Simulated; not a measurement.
# Cs2La2Cd2Ge6, r2SCAN: a self-consistent calculation at fixed positions

Program: an electronic-structure code (development build), plane waves with its own PAW datasets. The cell is a known structure type with other elements put in, at an estimated volume, with no exact symmetry. It was generated, and needn't be a real material.

## Input

Lengths are in Å, energies in eV and positions fractional. Keys for the starting density, mixing and convergence are left out.

```yaml
crystal:
  lattice:
    - [4.16568044, -0.00720679, 0.01693625]
    - [2.09581184, -7.60941178, 0.06501889]
    - [-0.04442267, 0.08239775, -10.77312238]
  atoms:
    - { symbol: Cs, position: [0.743148, 0.502255, 0.732487] }
    - { symbol: Cs, position: [0.275099, 0.50347, 0.264186] }
    - { symbol: La, position: [0.053181, 0.999107, 0.488402] }
    - { symbol: La, position: [0.951257, 0.999769, 0.001288] }
    - { symbol: Cd, position: [0.48284, 0.07431, 0.765718] }
    - { symbol: Cd, position: [0.561365, 0.92795, 0.246607] }
    - { symbol: Ge, position: [0.079932, 0.871146, 0.745304] }
    - { symbol: Ge, position: [0.919838, 0.1554, 0.245568] }
    - { symbol: Ge, position: [0.322193, 0.254245, 0.519655] }
    - { symbol: Ge, position: [0.639685, 0.764894, 0.027381] }
    - { symbol: Ge, position: [0.560881, 0.739916, 0.453335] }
    - { symbol: Ge, position: [0.371001, 0.278689, 0.943966] }
kpoints:
  mp_grid: { grid: [5, 3, 2], shift: [0.0, 0.5, 0.5] }
magnetization:
  spin_polarized: false
scf:
  occupations: { method: fermi_dirac }
  lower_state_search: "off"
hamiltonian:
  pseudopotentials: { kind: paw }
  xc: r2scan
basis:
  ecutwfc: 500
```

## Result

- Free energy: -66250.5923 eV per cell, -5520.8827 eV per atom (its zero depends on the PAW datasets)
- Energy extrapolated to zero smearing: -66250.4224 eV per cell
- Valence electrons: 164
- k-points at the start of the run: 15
- Spin: not polarised

Electrons near each atom are the smooth valence density's integral over a sphere (radii in Å: Cs 1.40, La 1.40, Cd 1.40, Ge 1.40). The spheres may overlap, only waves up to 11 Å⁻¹ are summed, and the values aren't ionic charges.

| Atom | Electrons |
|---|---|
| Cs 1 | 6.70 |
| Cs 2 | 6.73 |
| La 3 | 8.54 |
| La 4 | 8.48 |
| Cd 5 | 19.01 |
| Cd 6 | 18.95 |
| Ge 7 | 12.92 |
| Ge 8 | 12.89 |
| Ge 9 | 12.83 |
| Ge 10 | 12.94 |
| Ge 11 | 12.93 |
| Ge 12 | 12.82 |

Long-wave Fourier components of the smooth valence density, as its integral over the cell times exp(-iG·r), in electrons:

| h k l | d, Å | Re | Im |
|---|---|---|---|
| 0 0 1 | 10.772 | 0.36 | -0.82 |
| 0 1 0 | 7.605 | 51.0 | -1.12 |
| 0 1 -1 | 6.257 | -4.63 | -0.06 |
| 0 1 1 | 6.169 | 11.3 | -0.09 |
| 0 0 2 | 5.386 | -12.4 | 9.62 |
| 0 1 -2 | 4.427 | -25.4 | 1.28 |
| 0 1 2 | 4.364 | -18.0 | 2.21 |
| 1 1 0 | 4.021 | -26.7 | -0.17 |
| 1 0 0 | 4.014 | -30.3 | -1.23 |
| 0 2 0 | 3.803 | -8.63 | 5.38 |
| 1 1 -1 | 3.782 | 9.92 | 11.4 |
| 1 0 -1 | 3.766 | -16.8 | 10.3 |
| 1 0 1 | 3.757 | 14.5 | 10.4 |
| 1 1 1 | 3.753 | -17.7 | 10.8 |

This state isn't known to be the ground state.
